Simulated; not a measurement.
# SPC4H11, r2SCAN: a self-consistent calculation at fixed positions

Program: an electronic-structure code (development build), plane waves with its own PAW datasets. The system is an isolated atom, molecule or cluster in a periodic box.

## Input

Lengths are in Å, energies in eV and positions fractional. Keys for the starting density, mixing and convergence are left out.

```yaml
crystal:
  lattice:
    - [10.350346, 0.0, 0.0]
    - [0.0, 13.048126, 0.0]
    - [0.0, 0.0, 11.995963]
  atoms:
    - { symbol: S, position: [0.372736092, 0.629391644, 0.410887799] }
    - { symbol: P, position: [0.533266231, 0.699341349, 0.337395621] }
    - { symbol: C, position: [0.433166614, 0.625780092, 0.552659193] }
    - { symbol: C, position: [0.533545882, 0.539522539, 0.564753032] }
    - { symbol: C, position: [0.466689961, 0.435310735, 0.566653562] }
    - { symbol: C, position: [0.558956779, 0.356672482, 0.610943937] }
    - { symbol: H, position: [0.598607369, 0.611066039, 0.305885882] }
    - { symbol: H, position: [0.601523277, 0.718779876, 0.433989403] }
    - { symbol: H, position: [0.354519129, 0.610511999, 0.607391724] }
    - { symbol: H, position: [0.477090994, 0.696846763, 0.571197818] }
    - { symbol: H, position: [0.599544831, 0.541911331, 0.49468077] }
    - { symbol: H, position: [0.584441254, 0.550654789, 0.639529309] }
    - { symbol: H, position: [0.435767015, 0.415437844, 0.484644401] }
    - { symbol: H, position: [0.380858374, 0.439352944, 0.618982232] }
    - { symbol: H, position: [0.580836203, 0.372693925, 0.694114118] }
    - { symbol: H, position: [0.51160644, 0.281220124, 0.60711803] }
    - { symbol: H, position: [0.645480871, 0.354921993, 0.562310869] }
kpoints:
  mp_grid: { grid: [1, 1, 1], shift: [0.0, 0.0, 0.0] }
magnetization:
  spin_polarized: false
scf:
  occupations: { method: fermi_dirac, width: 0.0155 }
  lower_state_search: "off"
hamiltonian:
  pseudopotentials: { kind: paw }
  xc: r2scan
basis:
  ecutwfc: 500
```

## Result

- Free energy: -2848.7306 eV per cell, -167.5724 eV per atom (its zero depends on the PAW datasets)
- Energy extrapolated to zero smearing: -2848.7306 eV per cell
- Valence electrons: 38
- k-points at the start of the run: 1
- Spin: not polarised

Electrons near each atom are the smooth valence density's integral over a sphere (radii in Å: S 1.32, P 1.39, C 1.06, H 0.66). The spheres may overlap, only waves up to 11 Å⁻¹ are summed, and the values aren't ionic charges.

| Atom | Electrons |
|---|---|
| S 1 | 5.64 |
| P 2 | 5.12 |
| C 3 | 4.59 |
| C 4 | 4.72 |
| C 5 | 4.75 |
| C 6 | 4.75 |
| H 7 | 0.78 |
| H 8 | 0.78 |
| H 9 | 0.92 |
| H 10 | 0.93 |
| H 11 | 0.90 |
| H 12 | 0.94 |
| H 13 | 0.92 |
| H 14 | 0.89 |
| H 15 | 0.95 |
| H 16 | 0.87 |
| H 17 | 0.91 |

Long-wave Fourier components of the smooth valence density, as its integral over the cell times exp(-iG·r), in electrons:

| h k l | d, Å | Re | Im |
|---|---|---|---|
| 0 1 0 | 13.048 | -24.9 | 8.20 |
| 0 0 1 | 11.996 | -29.1 | 2.58 |
| 1 0 0 | 10.350 | -31.6 | -1.78 |
| 0 1 1 | 8.831 | 28.6 | -9.64 |
| 0 1 -1 | 8.831 | 11.1 | -1.67 |
| 1 1 0 | 8.109 | 24.3 | -4.33 |
| 1 -1 0 | 8.109 | 17.1 | 7.92 |
| 1 0 1 | 7.837 | 23.0 | -0.57 |
| 1 0 -1 | 7.837 | 25.3 | 5.19 |
| 1 1 1 | 6.718 | -25.9 | 7.26 |
| 1 1 -1 | 6.718 | -13.6 | -2.96 |
| 1 -1 1 | 6.718 | -5.17 | -3.38 |
| 1 -1 -1 | 6.718 | -21.5 | -8.70 |
| 0 2 0 | 6.524 | 1.49 | -6.63 |

This state isn't known to be the ground state.
